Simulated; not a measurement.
# F2S2Cu2, LDA +U: a self-consistent calculation at fixed positions

Program: an electronic-structure code (development build), plane waves with its own PAW datasets. The cell is a known structure type with other elements put in, then strained and with its atoms displaced. It was generated, and needn't be a real material.

## Input

Lengths are in Å, energies in eV and positions fractional. Keys for the starting density, mixing and convergence are left out.

```yaml
crystal:
  lattice:
    - [3.423087, 0.009104, -0.003137]
    - [0.009104, 3.433358, -0.002716]
    - [-0.005706, -0.00494, 6.254931]
  atoms:
    - { symbol: F, position: [0.754165, 0.28144, 0.979712] }
    - { symbol: F, position: [0.228482, 0.712976, 0.99228] }
    - { symbol: S, position: [0.249915, 0.236453, 0.624421] }
    - { symbol: S, position: [0.740801, 0.740651, 0.344479] }
    - { symbol: Cu, position: [0.230261, 0.258836, 0.226922], spin: 1, spin_axis: [0.99354, 0.10878, 0.03234] }
    - { symbol: Cu, position: [0.7407, 0.772546, 0.77586], spin: 1, spin_axis: [0.18045, -0.43505, -0.88214] }
kpoints:
  mp_grid: { grid: [5, 5, 3], shift: [0.5, 0.0, 0.5] }
magnetization:
  noncollinear: true
  spin_orbit: false
scf:
  occupations: { method: fermi_dirac, width: 0.0175 }
hamiltonian:
  pseudopotentials: { kind: paw }
  xc: lda
  hubbard:
    projectors: all-electron-ortho-atomic
    sites: [{ species: Cu, l: d, u: 2.11, j: 0.93 }]
basis:
  ecutwfc: 420
```

## Result

- Free energy: -16433.8133 eV per cell, -2738.9689 eV per atom (its zero depends on the PAW datasets)
- Energy extrapolated to zero smearing: -16433.8084 eV per cell
- Valence electrons: 64
- k-points at the start of the run: 75
- Spin: spinor wavefunctions, with every site's spin moment under 0.01 μB

Electrons near each atom are the smooth valence density's integral over a sphere (radii in Å: F 0.96, S 1.32, Cu 1.40). The spheres may overlap, only waves up to 11 Å⁻¹ are summed, and the values aren't ionic charges.

| Atom | Electrons |
|---|---|
| F 1 | 6.66 |
| F 2 | 6.66 |
| S 3 | 5.03 |
| S 4 | 5.07 |
| Cu 5 | 18.46 |
| Cu 6 | 18.46 |

Eigenvalues of the Hubbard occupation matrices (spin and orbital together):

- Cu 5 3d: 0.91 0.91 0.92 0.92 0.98 0.98 0.98 0.98 0.99 0.99
- Cu 6 3d: 0.91 0.91 0.94 0.94 0.96 0.96 0.96 0.96 0.98 0.98

Long-wave Fourier components of the smooth valence density, as its integral over the cell times exp(-iG·r), in electrons:

| h k l | d, Å | Re | Im |
|---|---|---|---|
| 0 0 1 | 6.255 | 12.4 | 0.51 |
| 0 1 0 | 3.433 | -1.06 | -0.16 |
| 1 0 0 | 3.423 | 1.75 | 0.14 |
| 0 0 2 | 3.127 | -18.1 | 2.27 |
| 0 1 -1 | 3.012 | 22.1 | -2.32 |
| 0 1 1 | 3.008 | -26.4 | 3.50 |
| 1 0 -1 | 3.005 | 26.2 | 3.09 |
| 1 0 1 | 3.001 | -24.1 | -1.80 |
| 1 1 0 | 2.430 | -20.0 | 0.54 |
| 1 -1 0 | 2.418 | 19.1 | 4.44 |
| 0 1 -2 | 2.314 | 6.51 | -0.43 |
| 1 0 -2 | 2.311 | 10.8 | 0.10 |
| 0 1 2 | 2.310 | -12.3 | 0.03 |
| 1 0 2 | 2.307 | -10.9 | -1.20 |

This state isn't known to be the ground state.
